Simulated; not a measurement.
# Au4O6Ag4, r2SCAN: a self-consistent calculation at fixed positions

Program: an electronic-structure code (development build), plane waves with its own PAW datasets. The cell is a known structure type with other elements put in, then strained and with its atoms displaced. It was generated, and needn't be a real material.

## Input

Lengths are in Å, energies in eV and positions fractional. Keys for the starting density, mixing and convergence are left out.

```yaml
crystal:
  lattice:
    - [-0.024674, 6.118114, 0.007305]
    - [6.112279, -0.024674, 0.009282]
    - [3.035376, 3.040088, -5.568464]
  atoms:
    - { symbol: Au, position: [0.511083, 0.498112, 0.990996] }
    - { symbol: Au, position: [0.504809, 0.016942, 0.500435] }
    - { symbol: Au, position: [0.002307, 0.500023, 0.008077] }
    - { symbol: Au, position: [0.49881, 0.517659, 0.500563] }
    - { symbol: O, position: [0.370788, 0.129095, 0.724997] }
    - { symbol: O, position: [0.150029, 0.409237, 0.191088] }
    - { symbol: O, position: [0.571938, 0.85969, 0.299037] }
    - { symbol: O, position: [0.852192, 0.609475, 0.781872] }
    - { symbol: Ag, position: [0.998056, 0.005515, 4.0e-06] }
    - { symbol: Ag, position: [0.000525, 0.511198, 0.499243] }
    - { symbol: Ag, position: [0.486714, 0.982421, 0.01634] }
    - { symbol: Ag, position: [0.015468, 0.997815, 0.491754] }
    - { symbol: O, position: [0.618492, 0.385688, 0.249901] }
    - { symbol: O, position: [0.358344, 0.614679, 0.754953] }
kpoints:
  mp_grid: { grid: [4, 4, 3], shift: [0.0, 0.0, 0.5] }
magnetization:
  spin_polarized: false
scf:
  occupations: { method: gaussian, width: 0.0552 }
  lower_state_search: "off"
hamiltonian:
  pseudopotentials: { kind: paw }
  xc: r2scan
basis:
  ecutwfc: 500
```

## Result

- Free energy: -86462.3124 eV per cell, -6175.8795 eV per atom (its zero depends on the PAW datasets)
- Energy extrapolated to zero smearing: -86462.3101 eV per cell
- Valence electrons: 188
- k-points at the start of the run: 26
- Spin: not polarised

Electrons near each atom are the smooth valence density's integral over a sphere (radii in Å: Au 1.40, O 0.95, Ag 1.40). The spheres may overlap, only waves up to 11 Å⁻¹ are summed, and the values aren't ionic charges.

| Atom | Electrons |
|---|---|
| Au 1 | 18.47 |
| Au 2 | 18.45 |
| Au 3 | 18.58 |
| Au 4 | 18.38 |
| O 5 | 5.77 |
| O 6 | 5.87 |
| O 7 | 5.82 |
| O 8 | 5.80 |
| Ag 9 | 17.99 |
| Ag 10 | 17.98 |
| Ag 11 | 18.02 |
| Ag 12 | 17.96 |
| O 13 | 5.72 |
| O 14 | 5.74 |

Long-wave Fourier components of the smooth valence density, as its integral over the cell times exp(-iG·r), in electrons:

| h k l | d, Å | Re | Im |
|---|---|---|---|
| 0 0 1 | 5.577 | 0.60 | -2.00 |
| 1 0 0 | 5.369 | -8.71 | -3.76 |
| 0 1 0 | 5.367 | -8.89 | 3.30 |
| 1 0 1 | 5.359 | 8.53 | 0.73 |
| 0 1 1 | 5.353 | -8.72 | -3.33 |
| 1 -1 0 | 4.341 | -0.83 | -2.12 |
| 1 1 1 | 4.307 | -0.40 | -1.89 |
| 1 -1 1 | 3.426 | 9.18 | 5.55 |
| 1 -1 -1 | 3.425 | -8.35 | -0.94 |
| 1 1 0 | 3.415 | -8.44 | -3.93 |
| 1 1 2 | 3.402 | 9.00 | 4.77 |
| 0 1 -1 | 3.181 | 2.53 | 0.48 |
| 1 0 -1 | 3.181 | -3.05 | -0.70 |
| 1 0 2 | 3.174 | 4.07 | -0.54 |

This state isn't known to be the ground state.
